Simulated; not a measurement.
# B2CaMo2, r2SCAN: a self-consistent calculation at fixed positions

Program: an electronic-structure code (development build), plane waves with its own PAW datasets. The cell is a known structure type with other elements put in, at an estimated volume. It was generated, and needn't be a real material.

## Input

Lengths are in Å, energies in eV and positions fractional. Keys for the starting density, mixing and convergence are left out.

```yaml
crystal:
  lattice:
    - [0.0, 3.869417, 0.0]
    - [3.869417, 0.0, 0.0]
    - [1.934708, 1.934708, -4.788882]
  atoms:
    - { symbol: B, position: [0.384, 0.384, 0.232] }
    - { symbol: B, position: [0.616, 0.616, 0.768] }
    - { symbol: Ca, position: [0.0, 0.0, 0.0] }
    - { symbol: Mo, position: [0.75, 0.25, 0.5] }
    - { symbol: Mo, position: [0.25, 0.75, 0.5] }
kpoints:
  mp_grid: { grid: [5, 5, 4], shift: [0.0, 0.0, 0.5] }
magnetization:
  spin_polarized: false
scf:
  occupations: { method: cold, width: 0.0772 }
  lower_state_search: "off"
hamiltonian:
  pseudopotentials: { kind: paw }
  xc: r2scan
basis:
  ecutwfc: 500
```

## Result

- Free energy: -12069.2764 eV per cell, -2413.8553 eV per atom (its zero depends on the PAW datasets)
- Energy extrapolated to zero smearing: -12069.2765 eV per cell
- Valence electrons: 44
- k-points at the start of the run: 30
- Spin: not polarised

Electrons near each atom are the smooth valence density's integral over a sphere (radii in Å: B 1.15, Ca 1.40, Mo 1.40). The spheres may overlap, only waves up to 11 Å⁻¹ are summed, and the values aren't ionic charges.

| Atom | Electrons |
|---|---|
| B 1 | 2.81 |
| B 2 | 2.81 |
| Ca 3 | 8.64 |
| Mo 4 | 12.90 |
| Mo 5 | 12.90 |

Long-wave Fourier components of the smooth valence density, as its integral over the cell times exp(-iG·r), in electrons:

| h k l | d, Å | Re | Im |
|---|---|---|---|
| 0 0 1 | 4.789 | -13.6 | 0.00 |
| 0 1 0 | 3.588 | 3.81 | 0.00 |
| 0 1 1 | 3.588 | 3.81 | 0.00 |
| 1 0 0 | 3.588 | 3.81 | 0.00 |
| 1 0 1 | 3.588 | 3.81 | 0.00 |
| 1 1 1 | 2.736 | -6.36 | 0.00 |
| 1 -1 0 | 2.736 | -6.36 | 0.00 |
| 0 1 2 | 2.463 | 5.85 | 0.00 |
| 1 0 2 | 2.463 | 5.85 | 0.00 |
| 0 1 -1 | 2.463 | 5.85 | 0.00 |
| 1 0 -1 | 2.463 | 5.85 | 0.00 |
| 0 0 2 | 2.394 | 14.3 | 0.00 |
| 1 1 0 | 2.376 | 16.1 | 0.00 |
| 1 1 2 | 2.376 | 16.1 | 0.00 |

This state isn't known to be the ground state.
